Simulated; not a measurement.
# V2P2, r2SCAN: a self-consistent calculation at fixed positions

Program: an electronic-structure code (development build), plane waves with its own PAW datasets. The cell is a known structure type with other elements put in, at an estimated volume. It was generated, and needn't be a real material.

## Input

Lengths are in Å, energies in eV and positions fractional. Keys for the starting density, mixing and convergence are left out.

```yaml
crystal:
  lattice:
    - [2.59050256, 2.59050256, 0.0]
    - [-2.59050256, 2.59050256, 0.0]
    - [0.0, 0.0, 5.18100512]
  atoms:
    - { symbol: V, position: [0.0, 0.0, 0.0], spin: 2.0 }
    - { symbol: V, position: [0.5, 0.5, 0.5], spin: 2.0 }
    - { symbol: P, position: [0.0, 0.0, 0.5] }
    - { symbol: P, position: [0.5, 0.5, 0.0] }
kpoints:
  mp_grid: { grid: [5, 5, 4], shift: [0.5, 0.5, 0.0] }
magnetization:
  spin_polarized: true
scf:
  occupations: { method: fermi_dirac, width: 0.0238 }
hamiltonian:
  pseudopotentials: { kind: paw }
  xc: r2scan
basis:
  ecutwfc: 500
```

## Result

- Free energy: -7354.4030 eV per cell, -1838.6007 eV per atom (its zero depends on the PAW datasets)
- Energy extrapolated to zero smearing: -7354.4021 eV per cell
- Valence electrons: 36
- k-points at the start of the run: 51 (the crystal's symmetry wasn't imposed)
- Spin: collinear
- Total spin moment of the cell: about 3.9 μB

Electrons near each atom are the smooth valence density's integral over a sphere (radii in Å: V 1.40, P 1.39). The spheres may overlap, only waves up to 11 Å⁻¹ are summed, and the values aren't ionic charges. The spin moments are the program's own, from other spheres that don't overlap.

| Atom | Electrons | Spin moment, μB |
|---|---|---|
| V 1 | 11.93 | 1.94 |
| V 2 | 11.93 | 1.94 |
| P 3 | 4.62 | -0.20 |
| P 4 | 4.62 | -0.20 |

Long-wave Fourier components of the smooth valence density, as the integral over the cell of the density times exp(-iG·r), in electrons:

| h k l | d, Å | Re | Im |
|---|---|---|---|
| 0 1 1 | 2.991 | 13.0 | 0.00 |
| 0 1 -1 | 2.991 | 13.0 | 0.00 |
| 1 0 1 | 2.991 | 13.0 | 0.00 |
| 1 0 -1 | 2.991 | 13.0 | 0.00 |
| 0 0 2 | 2.591 | 17.2 | 0.00 |
| 1 1 0 | 2.591 | 17.2 | 0.00 |
| 1 -1 0 | 2.591 | 17.0 | 0.00 |
| 0 2 0 | 1.832 | 10.5 | 0.00 |
| 1 1 2 | 1.832 | 10.5 | 0.00 |
| 1 1 -2 | 1.832 | 10.5 | 0.00 |
| 1 -1 2 | 1.832 | 10.4 | 0.00 |
| 1 -1 -2 | 1.832 | 10.4 | 0.00 |
| 2 0 0 | 1.832 | 10.5 | 0.00 |
| 0 1 3 | 1.562 | 8.60 | 0.00 |

This state isn't known to be the ground state.
